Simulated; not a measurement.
# Te4Au4I4, a composed functional: a self-consistent calculation at fixed positions

Program: an electronic-structure code (development build), plane waves with its own PAW datasets. The cell is a slab in vacuum. It was generated, and needn't be a real material.

## Input

Lengths are in Å, energies in eV and positions fractional. Keys for the starting density, mixing and convergence are left out.

```yaml
crystal:
  lattice:
    - [7.546787, 0.0, 0.0]
    - [-0.069313, -7.48292, 0.0]
    - [0.0, 0.0, 15.775918]
  atoms:
    - { symbol: Te, position: [0.781989, 0.136149, 0.296943] }
    - { symbol: Te, position: [0.409601, 0.646922, 0.144421] }
    - { symbol: Te, position: [0.91197, 0.868293, 0.145452] }
    - { symbol: Te, position: [0.299891, 0.379365, 0.293707] }
    - { symbol: Au, position: [0.087869, 0.155314, 0.207198] }
    - { symbol: Au, position: [0.097658, 0.644459, 0.23542] }
    - { symbol: Au, position: [0.596634, 0.877972, 0.235484] }
    - { symbol: Au, position: [0.589126, 0.374853, 0.207678] }
    - { symbol: I, position: [0.335508, 0.091664, 0.08345] }
    - { symbol: I, position: [0.856083, 0.601526, 0.364973] }
    - { symbol: I, position: [0.356976, 0.929224, 0.366538] }
    - { symbol: I, position: [0.826923, 0.423674, 0.077528] }
kpoints:
  mp_grid: { grid: [3, 3, 1], shift: [0.0, 0.0, 0.0] }
magnetization:
  spin_polarized: false
scf:
  occupations: { method: fermi_dirac }
  lower_state_search: "off"
hamiltonian:
  pseudopotentials: { kind: paw }
  xc: { exchange: r2scan, correlation: pbe }
basis:
  ecutwfc: 500
```

## Result

- Free energy: -110735.7724 eV per cell, -9227.9810 eV per atom (its zero depends on the PAW datasets)
- Energy extrapolated to zero smearing: -110735.7713 eV per cell
- Valence electrons: 208
- k-points at the start of the run: 5
- Spin: not polarised

Electrons near each atom are the smooth valence density's integral over a sphere (radii in Å: Te 1.40, Au 1.40, I 1.40). The spheres may overlap, only waves up to 11 Å⁻¹ are summed, and the values aren't ionic charges.

| Atom | Electrons |
|---|---|
| Te 1 | 14.08 |
| Te 2 | 14.06 |
| Te 3 | 14.04 |
| Te 4 | 14.10 |
| Au 5 | 17.85 |
| Au 6 | 17.87 |
| Au 7 | 17.90 |
| Au 8 | 17.92 |
| I 9 | 15.08 |
| I 10 | 15.07 |
| I 11 | 15.06 |
| I 12 | 15.07 |

Long-wave Fourier components of the smooth valence density, as its integral over the cell times exp(-iG·r), in electrons:

| h k l | d, Å | Re | Im |
|---|---|---|---|
| 0 0 1 | 15.776 | 30.6 | -168 |
| 0 0 2 | 7.888 | -83.4 | -32.1 |
| 1 0 0 | 7.546 | -2.22 | 0.72 |
| 0 1 0 | 7.483 | 0.10 | 0.67 |
| 1 0 1 | 6.808 | 0.16 | 2.02 |
| 1 0 -1 | 6.808 | -0.06 | -1.82 |
| 0 1 1 | 6.761 | -0.06 | -9.75 |
| 0 1 -1 | 6.761 | -3.48 | -9.12 |
| 1 0 2 | 5.453 | 0.03 | 0.58 |
| 1 0 -2 | 5.453 | 2.11 | 0.71 |
| 0 1 2 | 5.429 | -5.26 | 0.76 |
| 0 1 -2 | 5.429 | 5.17 | -1.81 |
| 1 -1 0 | 5.338 | -7.33 | -14.4 |
| 1 1 0 | 5.289 | -9.36 | -10.3 |

This state isn't known to be the ground state.
